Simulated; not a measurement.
# Mn2Br5Rb2, r2SCAN: a self-consistent calculation at fixed positions

Program: an electronic-structure code (development build), plane waves with its own PAW datasets. The cell is a crystal's, with a point defect. It was generated, and needn't be a real material.

## Input

Lengths are in Å, energies in eV and positions fractional. Keys for the starting density, mixing and convergence are left out.

```yaml
crystal:
  lattice:
    - [3.845258, 6.587356, 0.093362]
    - [-3.868098, 6.600542, 0.045552]
    - [0.040158, 0.067365, 6.373196]
  atoms:
    - { symbol: Mn, position: [0.976709, 0.01079, 0.000258] }
    - { symbol: Mn, position: [0.993237, 0.984115, 0.517957] }
    - { symbol: Br, position: [0.154897, 0.17978, 0.248883] }
    - { symbol: Br, position: [0.820892, 0.308872, 0.768211] }
    - { symbol: Br, position: [0.829715, 0.836906, 0.751786] }
    - { symbol: Br, position: [0.145176, 0.675089, 0.253212] }
    - { symbol: Br, position: [0.308688, 0.871937, 0.763531] }
    - { symbol: Rb, position: [0.341413, 0.325975, 0.742505] }
    - { symbol: Rb, position: [0.679035, 0.678347, 0.235503] }
kpoints:
  mp_grid: { grid: [3, 3, 3], shift: [0.5, 0.5, 0.0] }
magnetization:
  spin_polarized: false
scf:
  occupations: { method: fermi_dirac }
  lower_state_search: "off"
hamiltonian:
  pseudopotentials: { kind: paw }
  xc: r2scan
total_charge: 1
basis:
  ecutwfc: 500
```

## Result

- Free energy: -28337.2849 eV per cell, -3148.5872 eV per atom (its zero depends on the PAW datasets)
- Energy extrapolated to zero smearing: -28337.1542 eV per cell
- Valence electrons: 82
- k-points at the start of the run: 14
- Spin: not polarised

Electrons near each atom are the smooth valence density's integral over a sphere (radii in Å: Mn 1.40, Br 1.40, Rb 1.40). The spheres may overlap, only waves up to 11 Å⁻¹ are summed, and the values aren't ionic charges.

| Atom | Electrons |
|---|---|
| Mn 1 | 13.93 |
| Mn 2 | 13.91 |
| Br 3 | 6.01 |
| Br 4 | 6.07 |
| Br 5 | 6.07 |
| Br 6 | 6.03 |
| Br 7 | 6.03 |
| Rb 8 | 7.42 |
| Rb 9 | 7.42 |

Long-wave Fourier components of the smooth valence density, as its integral over the cell times exp(-iG·r), in electrons:

| h k l | d, Å | Re | Im |
|---|---|---|---|
| 0 1 0 | 6.668 | 25.4 | 4.29 |
| 1 0 0 | 6.647 | 30.2 | -1.76 |
| 1 1 0 | 6.593 | 21.9 | -0.77 |
| 0 0 1 | 6.372 | 1.56 | 7.34 |
| 1 0 1 | 4.650 | -1.51 | -0.17 |
| 1 1 1 | 4.631 | -6.10 | 3.26 |
| 0 1 -1 | 4.607 | -7.51 | -7.18 |
| 0 1 1 | 4.606 | 7.88 | 3.95 |
| 1 0 -1 | 4.551 | 1.34 | 4.63 |
| 1 1 -1 | 4.534 | 6.92 | -7.82 |
| 1 -1 0 | 3.856 | 30.0 | -0.09 |
| 1 2 0 | 3.825 | 21.2 | -0.56 |
| 2 1 0 | 3.813 | 28.9 | 4.62 |
| 0 2 0 | 3.334 | 7.41 | 4.20 |

This state isn't known to be the ground state.
